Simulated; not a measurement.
# Pb2I2F2, PBE: a self-consistent calculation at fixed positions

Program: an electronic-structure code (development build), plane waves with its own PAW datasets. The cell is a slab in vacuum. It was generated, and needn't be a real material.

## Input

Lengths are in Å, energies in eV and positions fractional. Keys for the starting density, mixing and convergence are left out.

```yaml
crystal:
  lattice:
    - [4.232235, 0.0, 0.0]
    - [-0.27965, -8.605054, 0.0]
    - [0.0, 0.0, 19.29092384]
  atoms:
    - { symbol: Pb, position: [0.211838, 0.152832, 0.44157576] }
    - { symbol: Pb, position: [0.725899, 0.809474, 0.55937828] }
    - { symbol: I, position: [0.250053, 0.662088, 0.44860738] }
    - { symbol: I, position: [0.711912, 0.323884, 0.55811355] }
    - { symbol: F, position: [0.746676, 0.005231, 0.44062172] }
    - { symbol: F, position: [0.234117, 0.982888, 0.55479798] }
kpoints:
  mp_grid: { grid: [4, 2, 1], shift: [0.5, 0.0, 0.0] }
magnetization:
  spin_polarized: false
scf:
  occupations: { method: fermi_dirac }
  lower_state_search: "off"
hamiltonian:
  pseudopotentials: { kind: paw }
  xc: pbe
efield:
  axis: 3
  dipole_correction: true
basis:
  ecutwfc: 420
```

## Result

- Free energy: -40457.2196 eV per cell, -6742.8699 eV per atom (its zero depends on the PAW datasets)
- Energy extrapolated to zero smearing: -40457.2196 eV per cell
- Valence electrons: 76
- k-points at the start of the run: 4
- Spin: not polarised

Electrons near each atom are the smooth valence density's integral over a sphere (radii in Å: Pb 1.40, I 1.40, F 0.96). The spheres may overlap, only waves up to 11 Å⁻¹ are summed, and the values aren't ionic charges.

| Atom | Electrons |
|---|---|
| Pb 1 | 11.71 |
| Pb 2 | 11.69 |
| I 3 | 15.05 |
| I 4 | 15.04 |
| F 5 | 6.64 |
| F 6 | 6.62 |

Long-wave Fourier components of the smooth valence density, as the integral over the cell of the density times exp(-iG·r), in electrons:

| h k l | d, Å | Re | Im |
|---|---|---|---|
| 0 0 1 | 19.291 | -70.2 | 0.57 |
| 0 0 2 | 9.646 | 54.3 | -0.89 |
| 0 1 0 | 8.605 | 10.0 | 1.17 |
| 0 1 1 | 7.859 | -7.89 | -2.24 |
| 0 1 -1 | 7.859 | -10.5 | -0.27 |
| 0 0 3 | 6.430 | -32.3 | 0.82 |
| 0 1 2 | 6.421 | 4.40 | 3.11 |
| 0 1 -2 | 6.421 | 9.37 | -0.20 |
| 0 1 3 | 5.151 | -0.14 | -3.46 |
| 0 1 -3 | 5.151 | -6.95 | 0.13 |
| 0 0 4 | 4.823 | 8.97 | -0.39 |
| 0 2 0 | 4.303 | -11.7 | -2.78 |
| 1 0 0 | 4.230 | -1.74 | -0.17 |
| 0 1 4 | 4.207 | -4.17 | 3.14 |

This state isn't known to be the ground state.
